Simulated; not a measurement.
# Br4Se4, PBE: a self-consistent calculation at fixed positions

Program: an electronic-structure code (development build), plane waves with its own PAW datasets. The cell is strained, with displaced atoms. It was generated, and needn't be a real material.

## Input

Lengths are in Å, energies in eV and positions fractional. Keys for the starting density, mixing and convergence are left out.

```yaml
crystal:
  lattice:
    - [-13.848424, 0.105107, 0.119972]
    - [0.002556, -3.328458, 2.592263]
    - [-0.047827, 3.291672, 2.545533]
  atoms:
    - { symbol: Br, position: [0.830005, 0.960047, 0.078987] }
    - { symbol: Br, position: [0.169279, 0.055294, 0.93862] }
    - { symbol: Br, position: [0.667352, 0.425748, 0.580794] }
    - { symbol: Br, position: [0.333395, 0.567962, 0.42705] }
    - { symbol: Se, position: [0.940738, 0.203833, 0.470811] }
    - { symbol: Se, position: [0.052368, 0.431383, 0.190396] }
    - { symbol: Se, position: [0.548817, 0.672875, 0.940795] }
    - { symbol: Se, position: [0.447624, 0.938994, 0.685064] }
kpoints:
  mp_grid: { grid: [2, 5, 5], shift: [0.5, 0.0, 0.5] }
magnetization:
  spin_polarized: false
scf:
  occupations: { method: cold, width: 0.1618 }
  lower_state_search: "off"
hamiltonian:
  pseudopotentials: { kind: paw }
  xc: pbe
basis:
  ecutwfc: 420
```

## Result

- Free energy: -33009.1470 eV per cell, -4126.1434 eV per atom (its zero depends on the PAW datasets)
- Energy extrapolated to zero smearing: -33009.1470 eV per cell
- Valence electrons: 92
- k-points at the start of the run: 25
- Spin: not polarised

Electrons near each atom are the smooth valence density's integral over a sphere (radii in Å: Br 1.40, Se 1.40). The spheres may overlap, only waves up to 11 Å⁻¹ are summed, and the values aren't ionic charges.

| Atom | Electrons |
|---|---|
| Br 1 | 6.08 |
| Br 2 | 6.06 |
| Br 3 | 6.11 |
| Br 4 | 6.07 |
| Se 5 | 15.02 |
| Se 6 | 15.03 |
| Se 7 | 15.10 |
| Se 8 | 15.06 |

Long-wave Fourier components of the smooth valence density, as its integral over the cell times exp(-iG·r), in electrons:

| h k l | d, Å | Re | Im |
|---|---|---|---|
| 1 0 0 | 13.846 | -0.54 | 0.33 |
| 2 0 0 | 6.923 | 33.6 | 1.49 |
| 3 0 0 | 4.615 | -2.19 | 0.21 |
| 0 1 0 | 4.087 | -1.58 | -2.00 |
| 0 0 1 | 4.030 | -0.89 | 1.86 |
| 1 1 0 | 3.924 | -3.57 | -31.3 |
| 1 -1 0 | 3.915 | -7.14 | 30.5 |
| 1 0 1 | 3.894 | -7.15 | -29.1 |
| 1 0 -1 | 3.846 | -5.55 | 27.2 |
| 2 1 0 | 3.526 | 1.27 | 18.6 |
| 2 0 1 | 3.519 | -4.01 | -17.8 |
| 2 -1 0 | 3.512 | -5.67 | 18.4 |
| 4 0 0 | 3.461 | 4.22 | 0.68 |
| 2 0 -1 | 3.448 | 3.89 | -21.4 |

This state isn't known to be the ground state.
